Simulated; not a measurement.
# O4Pb2Be4, revPBE0: a self-consistent calculation at fixed positions

Program: an electronic-structure code (development build), plane waves with its own PAW datasets. The cell is a known structure type with other elements put in, at an estimated volume. It was generated, and needn't be a real material.

## Input

Lengths are in Å, energies in eV and positions fractional. Keys for the starting density, mixing and convergence are left out.

```yaml
crystal:
  lattice:
    - [2.578934, 3.957295, 2.973636]
    - [5.5263, 0.0, 0.0]
    - [-2.578934, 3.957295, -2.973636]
  atoms:
    - { symbol: O, position: [0.6207, 0.865, 0.7447] }
    - { symbol: O, position: [0.2447, 0.635, 0.1207] }
    - { symbol: O, position: [0.3793, 0.135, 0.2553] }
    - { symbol: O, position: [0.7553, 0.365, 0.8793] }
    - { symbol: Pb, position: [0.37882, 0.75, 0.87882] }
    - { symbol: Pb, position: [0.62118, 0.25, 0.12118] }
    - { symbol: Be, position: [0.5, 0.0, 0.5] }
    - { symbol: Be, position: [0.0, 0.5, 0.0] }
    - { symbol: Be, position: [0.0, 0.5, 0.5] }
    - { symbol: Be, position: [0.0, 0.0, 0.5] }
kpoints:
  mp_grid: { grid: [2, 3, 2], shift: [0, 0, 0] }
magnetization:
  spin_polarized: false
scf:
  occupations: { method: fermi_dirac, width: 0.0137 }
hamiltonian:
  pseudopotentials: { kind: paw }
  xc: revpbe0
basis:
  ecutwfc: 420
```

## Result

The hybrid ran on the mesh above. Its free energy and density were then corrected to a 4×4×4 mesh, by adding the change that a revPBE run showed between the two meshes.

- Free energy: -26467.6892 eV per cell, -2646.7689 eV per atom (its zero depends on the PAW datasets)
- Valence electrons: 60
- k-points at the start of the run: 6
- Spin: not polarised

Electrons near each atom are the smooth valence density's integral over a sphere (radii in Å: O 0.95, Pb 1.40, Be 1.31). The spheres may overlap, only waves up to 11 Å⁻¹ are summed, and the values aren't ionic charges.

| Atom | Electrons |
|---|---|
| O 1 | 5.80 |
| O 2 | 5.80 |
| O 3 | 5.80 |
| O 4 | 5.80 |
| Pb 5 | 12.43 |
| Pb 6 | 12.43 |
| Be 7 | 1.85 |
| Be 8 | 1.85 |
| Be 9 | 1.54 |
| Be 10 | 1.54 |

Long-wave Fourier components of the smooth valence density, as its integral over the cell times exp(-iG·r), in electrons:

| h k l | d, Å | Re | Im |
|---|---|---|---|
| 0 0 1 | 4.755 | 20.2 | 0.00 |
| 1 0 0 | 4.755 | -20.2 | 0.00 |
| 0 1 -1 | 4.525 | 9.20 | 0.00 |
| 1 1 0 | 4.525 | 9.20 | 0.00 |
| 1 0 1 | 3.957 | -14.2 | 0.00 |
| 1 0 -1 | 2.974 | -2.50 | 0.00 |
| 1 1 1 | 2.872 | 24.5 | 0.00 |
| 1 -1 1 | 2.872 | -24.5 | 0.00 |
| 0 1 -2 | 2.787 | 1.13 | 0.00 |
| 2 1 0 | 2.787 | -1.13 | 0.00 |
| 1 2 -1 | 2.758 | 0.57 | 0.00 |
| 0 1 1 | 2.545 | -15.0 | 0.00 |
| 1 -1 0 | 2.545 | -15.0 | 0.00 |
| 0 2 -1 | 2.438 | 3.61 | 0.00 |

This state isn't known to be the ground state.
